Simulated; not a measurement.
# Na2S4Cu2, PBE +U: a self-consistent calculation at fixed positions

Program: an electronic-structure code (development build), plane waves with its own PAW datasets. The cell is a known structure type with other elements put in, at an estimated volume. It was generated, and needn't be a real material.

## Input

Lengths are in Å, energies in eV and positions fractional. Keys for the starting density, mixing and convergence are left out.

```yaml
crystal:
  lattice:
    - [1.75510751, 3.039942, 0.0]
    - [-3.51021503, 4.05325567, 6.4529464]
    - [1.75510751, 1.01331367, 6.4529464]
  atoms:
    - { symbol: Na, position: [0.25, 0.25, 0.25] }
    - { symbol: Na, position: [0.75, 0.75, 0.75] }
    - { symbol: S, position: [0.1055, 0.6315, 0.1575] }
    - { symbol: S, position: [0.6055, 0.1315, 0.6575] }
    - { symbol: S, position: [0.3945, 0.8685, 0.3425] }
    - { symbol: S, position: [0.8945, 0.3685, 0.8425] }
    - { symbol: Cu, position: [0.0, 0.0, 0.0] }
    - { symbol: Cu, position: [0.5, 0.5, 0.5] }
kpoints:
  mp_grid: { grid: [5, 3, 4], shift: [0.0, 0.5, 0.5] }
magnetization:
  spin_polarized: true
scf:
  occupations: { method: fermi_dirac }
hamiltonian:
  pseudopotentials: { kind: paw }
  xc: pbe
  hubbard:
    projectors: all-electron-ortho-atomic
    sites:
      - { species: Cu, l: d, u_eff: 5.78 }
      - { species: S, l: p, u_eff: 0.0 }
    v: [{ species: [Cu, S], l: [d, p], v: 0.43, r_cut: 2.93 }]
basis:
  ecutwfc: 420
```

## Result

- Free energy: -19832.0217 eV per cell, -2479.0027 eV per atom (its zero depends on the PAW datasets)
- Energy extrapolated to zero smearing: -19831.9122 eV per cell
- Valence electrons: 80
- k-points at the start of the run: 30
- Spin: collinear, with every site's spin moment under 0.01 μB

Electrons near each atom are the smooth valence density's integral over a sphere (radii in Å: Na 1.40, S 1.32, Cu 1.40). The spheres may overlap, only waves up to 11 Å⁻¹ are summed, and the values aren't ionic charges.

| Atom | Electrons |
|---|---|
| Na 1 | 8.40 |
| Na 2 | 8.40 |
| S 3 | 5.24 |
| S 4 | 5.24 |
| S 5 | 5.24 |
| S 6 | 5.24 |
| Cu 7 | 18.61 |
| Cu 8 | 18.61 |

Long-wave Fourier components of the smooth valence density, as its integral over the cell times exp(-iG·r), in electrons:

| h k l | d, Å | Re | Im |
|---|---|---|---|
| 0 1 1 | 6.453 | 24.0 | 0.00 |
| 0 2 2 | 3.227 | 33.3 | 0.00 |
| 1 0 1 | 3.003 | 15.0 | 0.00 |
| 1 1 0 | 3.003 | 15.0 | 0.00 |
| 0 2 0 | 3.003 | 15.0 | 0.00 |
| 1 2 1 | 2.900 | 32.1 | 0.00 |
| 1 -1 0 | 2.900 | 32.1 | 0.00 |
| 0 1 -1 | 2.900 | 32.0 | 0.00 |
| 1 0 -1 | 2.574 | 46.5 | 0.00 |
| 1 1 2 | 2.574 | 46.5 | 0.00 |
| 0 3 1 | 2.574 | 46.6 | 0.00 |
| 1 -2 -1 | 2.391 | 11.5 | 0.00 |
| 1 3 2 | 2.391 | 11.5 | 0.00 |
| 0 0 2 | 2.391 | 11.5 | 0.00 |

This state isn't known to be the ground state.
